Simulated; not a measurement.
# Tl2Se4Al2, r2SCAN: a self-consistent calculation at fixed positions

Program: an electronic-structure code (development build), plane waves with its own PAW datasets. The cell is strained, with displaced atoms. It was generated, and needn't be a real material.

## Input

Lengths are in Å, energies in eV and positions fractional. Keys for the starting density, mixing and convergence are left out.

```yaml
crystal:
  lattice:
    - [0.000939, -0.006078, 6.293002]
    - [4.042488, -4.046243, 3.151011]
    - [4.043973, 4.048667, -3.149804]
  atoms:
    - { symbol: Tl, position: [0.26428, 0.999087, 0.02312] }
    - { symbol: Tl, position: [0.743513, 0.938567, 0.988514] }
    - { symbol: Se, position: [0.626721, 0.556001, 0.853074] }
    - { symbol: Se, position: [0.224825, 0.115515, 0.58199] }
    - { symbol: Se, position: [0.327695, 0.487816, 0.173439] }
    - { symbol: Se, position: [0.843521, 0.797859, 0.495379] }
    - { symbol: Al, position: [0.714972, 0.531514, 0.552503] }
    - { symbol: Al, position: [0.247092, 0.485966, 0.504802] }
kpoints:
  mp_grid: { grid: [4, 3, 3], shift: [0.0, 0.0, 0.0] }
magnetization:
  spin_polarized: false
scf:
  occupations: { method: fermi_dirac }
  lower_state_search: "off"
hamiltonian:
  pseudopotentials: { kind: paw }
  xc: r2scan
basis:
  ecutwfc: 500
```

## Result

- Free energy: -45915.6042 eV per cell, -5739.4505 eV per atom (its zero depends on the PAW datasets)
- Energy extrapolated to zero smearing: -45915.6040 eV per cell
- Valence electrons: 96
- k-points at the start of the run: 19
- Spin: not polarised

Electrons near each atom are the smooth valence density's integral over a sphere (radii in Å: Tl 1.40, Se 1.40, Al 1.40). The spheres may overlap, only waves up to 11 Å⁻¹ are summed, and the values aren't ionic charges.

| Atom | Electrons |
|---|---|
| Tl 1 | 11.22 |
| Tl 2 | 11.28 |
| Se 3 | 15.23 |
| Se 4 | 14.99 |
| Se 5 | 15.05 |
| Se 6 | 15.16 |
| Al 7 | 2.12 |
| Al 8 | 2.08 |

Long-wave Fourier components of the smooth valence density, as the integral over the cell of the density times exp(-iG·r), in electrons:

| h k l | d, Å | Re | Im |
|---|---|---|---|
| 0 0 1 | 5.721 | 6.11 | 5.13 |
| 0 1 0 | 5.717 | 4.27 | 12.1 |
| 1 1 -1 | 4.971 | -9.28 | 0.88 |
| 1 1 0 | 4.967 | -9.98 | -1.71 |
| 1 0 -1 | 4.966 | -5.12 | 2.08 |
| 1 0 0 | 4.962 | -7.82 | -4.51 |
| 0 1 -1 | 4.044 | -5.95 | -4.61 |
| 0 1 1 | 4.043 | -6.21 | 5.85 |
| 2 1 -1 | 3.147 | 29.6 | 4.16 |
| 1 1 -2 | 3.139 | -24.1 | -4.78 |
| 1 2 -1 | 3.138 | 30.3 | 9.33 |
| 1 0 -2 | 3.137 | 40.1 | 11.5 |
| 1 2 0 | 3.137 | -31.4 | -8.88 |
| 1 1 1 | 3.135 | 34.6 | -5.76 |

This state isn't known to be the ground state.
